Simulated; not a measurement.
# Mn4Bi4, PBE with spin-orbit coupling: a self-consistent calculation at fixed positions

Program: an electronic-structure code (development build), plane waves with its own PAW datasets. The cell is strained, with displaced atoms. It was generated, and needn't be a real material.

## Input

Lengths are in Å, energies in eV and positions fractional. Keys for the starting density, mixing and convergence are left out.

```yaml
crystal:
  lattice:
    - [6.498711, 3.920769, 0.130113]
    - [-2.108739, 3.821179, 0.067353]
    - [0.044661, 0.136476, 6.216673]
  atoms:
    - { symbol: Mn, position: [0.026273, 0.971487, 0.998456] }
    - { symbol: Mn, position: [0.487954, 0.494356, 0.984314] }
    - { symbol: Mn, position: [0.004969, 0.013508, 0.503087] }
    - { symbol: Mn, position: [0.507183, 0.425288, 0.523106] }
    - { symbol: Bi, position: [0.1588, 0.470905, 0.241805] }
    - { symbol: Bi, position: [0.670256, 0.033505, 0.301146] }
    - { symbol: Bi, position: [0.354492, 0.003498, 0.732115] }
    - { symbol: Bi, position: [0.842524, 0.55493, 0.739845] }
kpoints:
  mp_grid: { grid: [3, 4, 3], shift: [0.0, 0.0, 0.5] }
magnetization:
  noncollinear: true
  spin_orbit: true
scf:
  occupations: { method: gaussian, width: 0.0651 }
hamiltonian:
  pseudopotentials: { kind: paw_fr }
  xc: pbe
basis:
  ecutwfc: 420
```

## Result

- Free energy: -65339.9846 eV per cell, -8167.4981 eV per atom (its zero depends on the PAW datasets)
- Energy extrapolated to zero smearing: -65339.9451 eV per cell
- Valence electrons: 120
- k-points at the start of the run: 19
- Spin: spinor wavefunctions, with every site's spin moment under 0.01 μB

Electrons near each atom are the smooth valence density's integral over a sphere (radii in Å: Mn 1.40, Bi 1.40). The spheres may overlap, only waves up to 11 Å⁻¹ are summed, and the values aren't ionic charges.

| Atom | Electrons |
|---|---|
| Mn 1 | 14.05 |
| Mn 2 | 14.02 |
| Mn 3 | 14.15 |
| Mn 4 | 14.37 |
| Bi 5 | 12.87 |
| Bi 6 | 12.89 |
| Bi 7 | 12.93 |
| Bi 8 | 12.84 |

Long-wave Fourier components of the smooth valence density, as the integral over the cell of the density times exp(-iG·r), in electrons:

| h k l | d, Å | Re | Im |
|---|---|---|---|
| 1 0 0 | 7.581 | -0.13 | -2.10 |
| 0 0 1 | 6.212 | -5.51 | 4.27 |
| 1 0 1 | 4.886 | 1.66 | -11.0 |
| 1 0 -1 | 4.728 | 2.76 | -2.08 |
| 0 1 0 | 4.360 | 1.68 | -5.74 |
| 1 1 0 | 3.843 | 22.3 | 8.08 |
| 2 0 0 | 3.791 | 30.4 | -2.54 |
| 1 -1 0 | 3.719 | 26.4 | -9.56 |
| 0 1 1 | 3.620 | -11.0 | 6.92 |
| 0 1 -1 | 3.519 | 0.38 | 9.38 |
| 1 1 1 | 3.333 | 28.1 | -4.29 |
| 2 0 1 | 3.285 | -29.9 | 5.56 |
| 1 1 -1 | 3.206 | -22.1 | -1.97 |
| 1 -1 -1 | 3.204 | -26.4 | -3.06 |

A later search on this cell and these settings reached a state 779 meV per atom lower, so the state above isn't the ground state.
